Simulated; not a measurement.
# Na4Ag2Sb2, a composed functional: a self-consistent calculation at fixed positions

Program: an electronic-structure code (development build), plane waves with its own PAW datasets. The cell is strained, with displaced atoms. It was generated, and needn't be a real material.

## Input

Lengths are in Å, energies in eV and positions fractional. Keys for the starting density, mixing and convergence are left out.

```yaml
crystal:
  lattice:
    - [4.721572, 4.012836, -0.023046]
    - [4.676824, -3.960223, -0.022707]
    - [0.028425, 0.000248, -5.799156]
  atoms:
    - { symbol: Na, position: [0.682563, 0.967829, 0.778445] }
    - { symbol: Na, position: [0.291418, 0.069158, 0.288375] }
    - { symbol: Na, position: [0.94858, 0.689364, 0.2549] }
    - { symbol: Na, position: [0.0296, 0.329777, 0.736561] }
    - { symbol: Ag, position: [0.474931, 0.426278, 0.986007] }
    - { symbol: Ag, position: [0.459681, 0.473087, 0.461831] }
    - { symbol: Sb, position: [0.241828, 0.762149, 0.773379] }
    - { symbol: Sb, position: [0.820917, 0.198397, 0.218922] }
kpoints:
  mp_grid: { grid: [3, 3, 3], shift: [0.0, 0.5, 0.5] }
magnetization:
  spin_polarized: false
scf:
  occupations: { method: fermi_dirac, width: 0.0154 }
  lower_state_search: "off"
hamiltonian:
  pseudopotentials: { kind: paw }
  xc: { exchange: { pbe: 0.41, rpbe: 0.59 }, correlation: pbesol }
basis:
  ecutwfc: 420
```

## Result

- Free energy: -34169.0105 eV per cell, -4271.1263 eV per atom (its zero depends on the PAW datasets)
- Energy extrapolated to zero smearing: -34169.0105 eV per cell
- Valence electrons: 104
- k-points at the start of the run: 14
- Spin: not polarised

Electrons near each atom are the smooth valence density's integral over a sphere (radii in Å: Na 1.40, Ag 1.40, Sb 1.40). The spheres may overlap, only waves up to 11 Å⁻¹ are summed, and the values aren't ionic charges.

| Atom | Electrons |
|---|---|
| Na 1 | 8.24 |
| Na 2 | 8.26 |
| Na 3 | 8.23 |
| Na 4 | 8.24 |
| Ag 5 | 18.12 |
| Ag 6 | 18.03 |
| Sb 7 | 13.18 |
| Sb 8 | 13.18 |

Long-wave Fourier components of the smooth valence density, as the integral over the cell of the density times exp(-iG·r), in electrons:

| h k l | d, Å | Re | Im |
|---|---|---|---|
| 1 0 0 | 6.114 | -16.8 | -7.57 |
| 0 1 0 | 6.046 | -18.5 | -11.2 |
| 0 0 1 | 5.799 | 3.40 | -2.36 |
| 1 1 0 | 4.699 | 31.9 | 14.3 |
| 1 0 1 | 4.221 | 9.97 | 1.68 |
| 0 1 1 | 4.198 | -10.8 | -3.84 |
| 1 0 -1 | 4.194 | -11.0 | 7.58 |
| 0 1 -1 | 4.172 | 14.5 | -2.91 |
| 1 -1 0 | 3.986 | 7.24 | 2.64 |
| 1 1 1 | 3.668 | 2.87 | 3.44 |
| 1 1 -1 | 3.633 | 3.62 | 6.40 |
| 1 -1 1 | 3.285 | -21.4 | -10.6 |
| 1 -1 -1 | 3.285 | 14.8 | 7.59 |
| 2 0 0 | 3.057 | 10.2 | 16.2 |

This state isn't known to be the ground state.
